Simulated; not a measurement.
# Si2K4, PBE: a self-consistent calculation at fixed positions

Program: an electronic-structure code (development build), plane waves with its own PAW datasets. The cell is a known structure type with other elements put in, at an estimated volume. It was generated, and needn't be a real material.

## Input

Lengths are in Å, energies in eV and positions fractional. Keys for the starting density, mixing and convergence are left out.

```yaml
crystal:
  lattice:
    - [-3.780959, 3.780959, 3.221421]
    - [3.780959, -3.780959, 3.221421]
    - [3.780959, 3.780959, -3.221421]
  atoms:
    - { symbol: Si, position: [0.25, 0.25, 0.0] }
    - { symbol: Si, position: [0.75, 0.75, 0.0] }
    - { symbol: K, position: [0.6692, 0.1692, 0.8384] }
    - { symbol: K, position: [0.1692, 0.3308, 0.5] }
    - { symbol: K, position: [0.3308, 0.8308, 0.1616] }
    - { symbol: K, position: [0.8308, 0.6692, 0.5] }
kpoints:
  mp_grid: { grid: [4, 4, 4], shift: [0.0, 0.0, 0.0] }
magnetization:
  spin_polarized: false
scf:
  occupations: { method: gaussian, width: 0.021 }
  lower_state_search: "off"
hamiltonian:
  pseudopotentials: { kind: paw }
  xc: pbe
basis:
  ecutwfc: 420
```

## Result

- Free energy: -7419.8660 eV per cell, -1236.6443 eV per atom (its zero depends on the PAW datasets)
- Energy extrapolated to zero smearing: -7419.8650 eV per cell
- Valence electrons: 44
- k-points at the start of the run: 13
- Spin: not polarised

Electrons near each atom are the smooth valence density's integral over a sphere (radii in Å: Si 1.40, K 1.40). The spheres may overlap, only waves up to 11 Å⁻¹ are summed, and the values aren't ionic charges.

| Atom | Electrons |
|---|---|
| Si 1 | 2.95 |
| Si 2 | 2.95 |
| K 3 | 7.90 |
| K 4 | 7.90 |
| K 5 | 7.90 |
| K 6 | 7.90 |

Long-wave Fourier components of the smooth valence density, as its integral over the cell times exp(-iG·r), in electrons:

| h k l | d, Å | Re | Im |
|---|---|---|---|
| 1 -1 0 | 5.347 | -0.91 | 0.00 |
| 0 0 1 | 5.347 | -0.91 | 0.00 |
| 1 -1 1 | 3.781 | -9.22 | 0.00 |
| 1 -1 -1 | 3.781 | -9.22 | 0.00 |
| 1 1 -1 | 3.221 | 18.6 | 0.00 |
| 0 1 1 | 2.994 | 15.0 | 0.00 |
| 0 1 -2 | 2.994 | -15.0 | 0.00 |
| 1 0 1 | 2.994 | -15.0 | 0.00 |
| 1 0 -2 | 2.994 | 15.0 | 0.00 |
| 1 -2 0 | 2.994 | -15.0 | 0.00 |
| 1 -2 1 | 2.994 | 15.0 | 0.00 |
| 2 -1 0 | 2.994 | 15.0 | 0.00 |
| 2 -1 -1 | 2.994 | -15.0 | 0.00 |
| 0 2 -1 | 2.759 | -6.03 | 0.00 |

This state isn't known to be the ground state.
